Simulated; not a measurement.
# Se4In4, Hartree-Fock: a self-consistent calculation at fixed positions

Program: an electronic-structure code (development build), plane waves with its own PAW datasets. The cell is strained, with displaced atoms. It was generated, and needn't be a real material.

## Input

Lengths are in Å, energies in eV and positions fractional. Keys for the starting density, mixing and convergence are left out.

```yaml
crystal:
  lattice:
    - [10.905557, -0.054674, 0.004525]
    - [-0.020391, 4.139412, -0.055391]
    - [0.224752, -0.063173, 4.544563]
  atoms:
    - { symbol: Se, position: [0.163443, 0.472018, 0.451682] }
    - { symbol: Se, position: [0.832711, 0.516453, 0.542218] }
    - { symbol: Se, position: [0.354213, 0.011026, 0.982523] }
    - { symbol: Se, position: [0.655134, 0.999892, 0.019265] }
    - { symbol: In, position: [0.389407, 0.549085, 0.656885] }
    - { symbol: In, position: [0.624784, 0.509442, 0.376811] }
    - { symbol: In, position: [0.111263, 0.958264, 0.899128] }
    - { symbol: In, position: [0.880104, 0.984118, 0.116108] }
kpoints:
  mp_grid: { grid: [1, 3, 3], shift: [0, 0, 0] }
magnetization:
  spin_polarized: false
scf:
  occupations: { method: fermi_dirac, width: 0.0449 }
hamiltonian:
  pseudopotentials: { kind: paw }
  xc: hf
basis:
  ecutwfc: 420
```

## Result

The hybrid ran on the mesh above. Its free energy and density were then corrected to a 2×4×4 mesh, by adding the change that a PBE run showed between the two meshes.

- Free energy: -43880.3247 eV per cell, -5485.0406 eV per atom (its zero depends on the PAW datasets)
- Valence electrons: 116
- k-points at the start of the run: 5
- Spin: not polarised

Electrons near each atom are the smooth valence density's integral over a sphere (radii in Å: Se 1.40, In 1.40). The spheres may overlap, only waves up to 11 Å⁻¹ are summed, and the values aren't ionic charges.

| Atom | Electrons |
|---|---|
| Se 1 | 15.06 |
| Se 2 | 15.18 |
| Se 3 | 15.22 |
| Se 4 | 15.22 |
| In 5 | 11.45 |
| In 6 | 11.51 |
| In 7 | 11.24 |
| In 8 | 11.35 |

Long-wave Fourier components of the smooth valence density, as its integral over the cell times exp(-iG·r), in electrons:

| h k l | d, Å | Re | Im |
|---|---|---|---|
| 1 0 0 | 10.892 | -2.22 | 2.02 |
| 2 0 0 | 5.446 | -18.0 | 0.14 |
| 0 0 1 | 4.543 | 3.43 | -0.07 |
| 1 0 1 | 4.269 | 5.97 | -3.34 |
| 0 1 0 | 4.138 | 0.30 | 4.97 |
| 1 0 -1 | 4.121 | -21.4 | 0.67 |
| 1 -1 0 | 3.879 | 0.45 | -0.13 |
| 1 1 0 | 3.857 | -2.45 | -0.14 |
| 3 0 0 | 3.631 | -0.68 | -5.10 |
| 2 0 1 | 3.577 | -6.50 | 3.75 |
| 2 0 -1 | 3.406 | 14.9 | -0.33 |
| 2 -1 0 | 3.308 | 6.97 | 0.03 |
| 2 1 0 | 3.281 | 1.51 | 2.86 |
| 0 1 -1 | 3.101 | 68.1 | 1.79 |

This state isn't known to be the ground state.
